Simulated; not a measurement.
# LiClF6, r2SCANh: a self-consistent calculation at fixed positions

Program: an electronic-structure code (development build), plane waves with its own PAW datasets. The cell is a known structure type with other elements put in, then strained and with its atoms displaced. It was generated, and needn't be a real material.

## Input

Lengths are in Å, energies in eV and positions fractional. Keys for the starting density, mixing and convergence are left out.

```yaml
crystal:
  lattice:
    - [5.010759, -0.001451, 0.005686]
    - [-2.506637, 4.324169, 0.009957]
    - [0.005956, -2.868989, 4.454883]
  atoms:
    - { symbol: Li, position: [0.479788, 0.986965, 0.495235] }
    - { symbol: Cl, position: [0.003413, 0.007534, 0.012587] }
    - { symbol: F, position: [0.388448, 0.201589, 0.23031] }
    - { symbol: F, position: [0.023731, 0.410621, 0.227067] }
    - { symbol: F, position: [0.807745, 0.83463, 0.235432] }
    - { symbol: F, position: [0.578429, 0.75352, 0.764786] }
    - { symbol: F, position: [0.979214, 0.583146, 0.762668] }
    - { symbol: F, position: [0.208988, 0.162084, 0.754895] }
kpoints:
  mp_grid: { grid: [3, 3, 2], shift: [0, 0, 0] }
magnetization:
  spin_polarized: false
scf:
  occupations: { method: fermi_dirac }
hamiltonian:
  pseudopotentials: { kind: paw }
  xc: r2scanh
basis:
  ecutwfc: 500
```

## Result

The hybrid ran on the mesh above. Its free energy and density were then corrected to a 4×5×4 mesh, by adding the change that an r2SCAN run showed between the two meshes.

- Free energy: -6136.7538 eV per cell, -767.0942 eV per atom (its zero depends on the PAW datasets)
- Valence electrons: 52
- k-points at the start of the run: 10
- Spin: not polarised

Electrons near each atom are the smooth valence density's integral over a sphere (radii in Å: Li 1.40, Cl 1.28, F 0.96). The spheres may overlap, only waves up to 11 Å⁻¹ are summed, and the values aren't ionic charges.

| Atom | Electrons |
|---|---|
| Li 1 | 2.43 |
| Cl 2 | 6.82 |
| F 3 | 6.68 |
| F 4 | 6.70 |
| F 5 | 6.66 |
| F 6 | 6.64 |
| F 7 | 6.66 |
| F 8 | 6.64 |

Long-wave Fourier components of the smooth valence density, as its integral over the cell times exp(-iG·r), in electrons:

| h k l | d, Å | Re | Im |
|---|---|---|---|
| 0 0 1 | 4.463 | 5.91 | -0.10 |
| 1 0 0 | 4.130 | 7.96 | -1.73 |
| 1 -1 0 | 4.127 | 9.75 | -0.66 |
| 0 1 -1 | 4.107 | 9.30 | 1.69 |
| 0 1 0 | 3.642 | 3.51 | 0.16 |
| 1 -1 1 | 3.638 | 5.28 | 0.15 |
| 1 0 -1 | 3.630 | 3.05 | 1.68 |
| 1 0 1 | 2.656 | 7.03 | -0.96 |
| 1 -1 -1 | 2.651 | 4.69 | 0.36 |
| 0 1 -2 | 2.639 | 7.89 | 0.23 |
| 2 -1 0 | 2.505 | -10.3 | -0.13 |
| 1 -2 1 | 2.499 | -7.80 | -0.13 |
| 1 1 -1 | 2.498 | -8.59 | -0.87 |
| 0 1 1 | 2.283 | -5.96 | -1.69 |

This state isn't known to be the ground state.
